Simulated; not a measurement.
# Te2LiSi2, PBE: a self-consistent calculation at fixed positions

Program: an electronic-structure code (development build), plane waves with its own PAW datasets. The cell is a known structure type with other elements put in, then strained and with its atoms displaced. It was generated, and needn't be a real material.

## Input

Lengths are in Å, energies in eV and positions fractional. Keys for the starting density, mixing and convergence are left out.

```yaml
crystal:
  lattice:
    - [0.089528, 4.6894, -0.025662]
    - [4.58723, 0.089528, -0.008023]
    - [2.347686, 2.419237, -5.251329]
  atoms:
    - { symbol: Te, position: [0.747636, 0.23863, 0.494955] }
    - { symbol: Te, position: [0.252249, 0.7706, 0.494289] }
    - { symbol: Li, position: [0.001818, 0.997279, 0.015146] }
    - { symbol: Si, position: [0.352818, 0.36884, 0.273313] }
    - { symbol: Si, position: [0.593111, 0.627605, 0.735424] }
kpoints:
  mp_grid: { grid: [4, 4, 4], shift: [0.5, 0.0, 0.5] }
magnetization:
  spin_polarized: false
scf:
  occupations: { method: fermi_dirac }
  lower_state_search: "off"
hamiltonian:
  pseudopotentials: { kind: paw }
  xc: pbe
basis:
  ecutwfc: 420
```

## Result

- Free energy: -15433.2980 eV per cell, -3086.6596 eV per atom (its zero depends on the PAW datasets)
- Energy extrapolated to zero smearing: -15433.2575 eV per cell
- Valence electrons: 43
- k-points at the start of the run: 32
- Spin: not polarised

Electrons near each atom are the smooth valence density's integral over a sphere (radii in Å: Te 1.40, Li 1.40, Si 1.40). The spheres may overlap, only waves up to 11 Å⁻¹ are summed, and the values aren't ionic charges.

| Atom | Electrons |
|---|---|
| Te 1 | 14.32 |
| Te 2 | 14.35 |
| Li 3 | 2.30 |
| Si 4 | 3.41 |
| Si 5 | 3.34 |

Long-wave Fourier components of the smooth valence density, as its integral over the cell times exp(-iG·r), in electrons:

| h k l | d, Å | Re | Im |
|---|---|---|---|
| 0 0 1 | 5.234 | -24.5 | -1.10 |
| 1 0 1 | 4.295 | -0.14 | -0.59 |
| 1 0 0 | 4.260 | -1.30 | -0.56 |
| 0 1 1 | 4.205 | -2.93 | -0.14 |
| 0 1 0 | 4.195 | 1.58 | -0.06 |
| 1 1 1 | 3.342 | -15.7 | 0.14 |
| 1 -1 0 | 3.216 | -15.5 | -0.23 |
| 1 1 2 | 2.830 | 18.9 | 0.29 |
| 1 0 2 | 2.814 | 2.97 | -0.22 |
| 1 1 0 | 2.804 | 19.2 | -0.50 |
| 1 0 -1 | 2.784 | 3.22 | 0.37 |
| 0 1 2 | 2.781 | 4.72 | -0.29 |
| 0 1 -1 | 2.772 | 1.22 | 0.36 |
| 1 -1 1 | 2.747 | 18.6 | 0.81 |

This state isn't known to be the ground state.
